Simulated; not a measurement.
# IrMn3, r2SCAN: a self-consistent calculation at fixed positions

Program: an electronic-structure code (development build), plane waves with its own PAW datasets. The cell is a crystal's, with a point defect. It was generated, and needn't be a real material.

## Input

Lengths are in Å, energies in eV and positions fractional. Keys for the starting density, mixing and convergence are left out.

```yaml
crystal:
  lattice:
    - [3.963646, 0.133217, 0.058613]
    - [0.133217, 3.967163, -0.002049]
    - [0.058613, -0.002049, 4.135668]
  atoms:
    - { symbol: Ir, position: [0.031927, 0.018808, 0.978741] }
    - { symbol: Mn, position: [0.028754, 0.429711, 0.454403] }
    - { symbol: Mn, position: [0.446453, 0.994569, 0.45653] }
    - { symbol: Mn, position: [0.608375, 0.457188, 0.005283] }
kpoints:
  mp_grid: { grid: [5, 5, 4], shift: [0.5, 0.0, 0.5] }
magnetization:
  spin_polarized: false
scf:
  occupations: { method: fermi_dirac }
  lower_state_search: "off"
hamiltonian:
  pseudopotentials: { kind: paw }
  xc: r2scan
basis:
  ecutwfc: 500
```

## Result

- Free energy: -23655.4348 eV per cell, -5913.8587 eV per atom (its zero depends on the PAW datasets)
- Energy extrapolated to zero smearing: -23655.2931 eV per cell
- Valence electrons: 62
- k-points at the start of the run: 50
- Spin: not polarised

Electrons near each atom are the smooth valence density's integral over a sphere (radii in Å: Ir 1.40, Mn 1.40). The spheres may overlap, only waves up to 11 Å⁻¹ are summed, and the values aren't ionic charges.

| Atom | Electrons |
|---|---|
| Ir 1 | 15.87 |
| Mn 2 | 14.43 |
| Mn 3 | 14.36 |
| Mn 4 | 14.42 |

Long-wave Fourier components of the smooth valence density, as the integral over the cell of the density times exp(-iG·r), in electrons:

| h k l | d, Å | Re | Im |
|---|---|---|---|
| 0 0 1 | 4.134 | 1.32 | -5.47 |
| 0 1 0 | 3.960 | 1.87 | -9.41 |
| 1 0 0 | 3.956 | 3.29 | -1.04 |
| 1 0 1 | 2.901 | 0.14 | 10.8 |
| 1 1 0 | 2.898 | -0.86 | -13.4 |
| 0 1 -1 | 2.864 | -0.24 | -1.42 |
| 0 1 1 | 2.856 | -2.41 | 1.47 |
| 1 0 -1 | 2.818 | 1.92 | 8.15 |
| 1 -1 0 | 2.709 | -2.61 | -5.89 |
| 1 1 1 | 2.395 | 29.8 | 4.67 |
| 1 1 -1 | 2.352 | 31.9 | -5.78 |
| 1 -1 1 | 2.289 | 26.6 | -4.83 |
| 1 -1 -1 | 2.244 | 25.0 | -14.3 |
| 0 0 2 | 2.067 | 26.4 | 9.24 |

This state isn't known to be the ground state. Spin polarisation was switched off, and a magnetic state may lie much lower.
